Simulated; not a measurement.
# Cs3AlF6, r2SCAN: a self-consistent calculation at fixed positions

Program: an electronic-structure code (development build), plane waves with its own PAW datasets. The cell matches entry 7713195 of the Crystallography Open Database, at 0.972 times its volume per atom.

## Input

Lengths are in Å, energies in eV and positions fractional. Keys for the starting density, mixing and convergence are left out.

```yaml
crystal:
  lattice:
    - [0.0, 4.617053, 4.617053]
    - [4.617053, 0.0, 4.617053]
    - [4.617053, 4.617053, 0.0]
  atoms:
    - { symbol: Cs, position: [0.75, 0.75, 0.75] }
    - { symbol: Cs, position: [0.25, 0.25, 0.25] }
    - { symbol: Cs, position: [0.0, 0.0, 0.0] }
    - { symbol: Al, position: [0.5, 0.5, 0.5] }
    - { symbol: F, position: [0.3067, 0.6933, 0.6933] }
    - { symbol: F, position: [0.6933, 0.3067, 0.6933] }
    - { symbol: F, position: [0.6933, 0.3067, 0.3067] }
    - { symbol: F, position: [0.3067, 0.6933, 0.3067] }
    - { symbol: F, position: [0.6933, 0.6933, 0.3067] }
    - { symbol: F, position: [0.3067, 0.3067, 0.6933] }
kpoints:
  mp_grid: { grid: [4, 4, 4], shift: [0.0, 0.0, 0.0] }
magnetization:
  spin_polarized: false
scf:
  occupations: { method: fermi_dirac }
  lower_state_search: "off"
hamiltonian:
  pseudopotentials: { kind: paw }
  xc: r2scan
basis:
  ecutwfc: 500
```

## Result

- Free energy: -22473.3426 eV per cell, -2247.3343 eV per atom (its zero depends on the PAW datasets)
- Energy extrapolated to zero smearing: -22473.3426 eV per cell
- Valence electrons: 72
- k-points at the start of the run: 8
- Spin: not polarised

Electrons near each atom are the smooth valence density's integral over a sphere (radii in Å: Cs 1.40, Al 1.40, F 0.96). The spheres may overlap, only waves up to 11 Å⁻¹ are summed, and the values aren't ionic charges.

| Atom | Electrons |
|---|---|
| Cs 1 | 6.67 |
| Cs 2 | 6.67 |
| Cs 3 | 6.73 |
| Al 4 | 5.13 |
| F 5 | 6.79 |
| F 6 | 6.79 |
| F 7 | 6.79 |
| F 8 | 6.79 |
| F 9 | 6.79 |
| F 10 | 6.79 |

Long-wave Fourier components of the smooth valence density, as its integral over the cell times exp(-iG·r), in electrons:

| h k l | d, Å | Re | Im |
|---|---|---|---|
| 0 0 1 | 5.331 | -9.35 | 0.00 |
| 0 1 0 | 5.331 | -9.35 | 0.00 |
| 1 0 0 | 5.331 | -9.35 | 0.00 |
| 1 1 1 | 5.331 | -9.35 | 0.00 |
| 0 1 1 | 4.617 | 12.0 | 0.00 |
| 1 0 1 | 4.617 | 12.0 | 0.00 |
| 1 1 0 | 4.617 | 12.0 | 0.00 |
| 0 1 -1 | 3.265 | 5.06 | 0.00 |
| 1 0 -1 | 3.265 | 5.06 | 0.00 |
| 1 1 2 | 3.265 | 5.06 | 0.00 |
| 1 2 1 | 3.265 | 5.06 | 0.00 |
| 1 -1 0 | 3.265 | 5.06 | 0.00 |
| 2 1 1 | 3.265 | 5.06 | 0.00 |
| 0 1 2 | 2.784 | 4.21 | 0.00 |

This state isn't known to be the ground state.
